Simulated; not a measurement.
# H2Cl2Zr2, PBE: a self-consistent calculation at fixed positions

Program: an electronic-structure code (development build), plane waves with its own PAW datasets. The cell is a known structure type with other elements put in, at an estimated volume. It was generated, and needn't be a real material.

## Input

Lengths are in Å, energies in eV and positions fractional. Keys for the starting density, mixing and convergence are left out.

```yaml
crystal:
  lattice:
    - [1.758692, 3.046143, 0.0]
    - [-1.758692, 3.046143, 0.0]
    - [-1.758692, 1.015378, 8.604214]
  atoms:
    - { symbol: H, position: [0.198, 0.604, 0.594] }
    - { symbol: H, position: [0.802, 0.396, 0.406] }
    - { symbol: Cl, position: [0.3893, 0.2214, 0.1679] }
    - { symbol: Cl, position: [0.6107, 0.7786, 0.8321] }
    - { symbol: Zr, position: [0.11723, 0.76554, 0.35169] }
    - { symbol: Zr, position: [0.88277, 0.23446, 0.64831] }
kpoints:
  mp_grid: { grid: [6, 6, 2], shift: [0.0, 0.0, 0.5] }
magnetization:
  spin_polarized: false
scf:
  occupations: { method: fermi_dirac, width: 0.0131 }
  lower_state_search: "off"
hamiltonian:
  pseudopotentials: { kind: paw }
  xc: pbe
basis:
  ecutwfc: 420
```

## Result

- Free energy: -10564.2961 eV per cell, -1760.7160 eV per atom (its zero depends on the PAW datasets)
- Energy extrapolated to zero smearing: -10564.2950 eV per cell
- Valence electrons: 40
- k-points at the start of the run: 21
- Spin: not polarised

Electrons near each atom are the smooth valence density's integral over a sphere (radii in Å: H 0.66, Cl 1.28, Zr 1.40). The spheres may overlap, only waves up to 11 Å⁻¹ are summed, and the values aren't ionic charges.

| Atom | Electrons |
|---|---|
| H 1 | 0.73 |
| H 2 | 0.73 |
| Cl 3 | 6.32 |
| Cl 4 | 6.32 |
| Zr 5 | 10.16 |
| Zr 6 | 10.16 |

Long-wave Fourier components of the smooth valence density, as its integral over the cell times exp(-iG·r), in electrons:

| h k l | d, Å | Re | Im |
|---|---|---|---|
| 0 0 1 | 8.604 | -8.18 | 0.00 |
| 0 0 2 | 4.302 | -9.08 | 0.00 |
| 0 1 1 | 3.025 | 3.85 | 0.00 |
| 1 0 0 | 3.025 | 3.85 | 0.00 |
| 1 1 0 | 3.025 | 3.85 | 0.00 |
| 1 0 -1 | 2.965 | 1.31 | 0.00 |
| 1 1 1 | 2.965 | 1.31 | 0.00 |
| 0 1 0 | 2.965 | 1.31 | 0.00 |
| 0 0 3 | 2.868 | 4.25 | 0.00 |
| 1 0 1 | 2.755 | -15.8 | 0.00 |
| 1 1 -1 | 2.755 | -15.8 | 0.00 |
| 0 1 2 | 2.755 | -15.8 | 0.00 |
| 1 1 2 | 2.623 | -2.04 | 0.00 |
| 0 1 -1 | 2.623 | -2.04 | 0.00 |

This state isn't known to be the ground state.
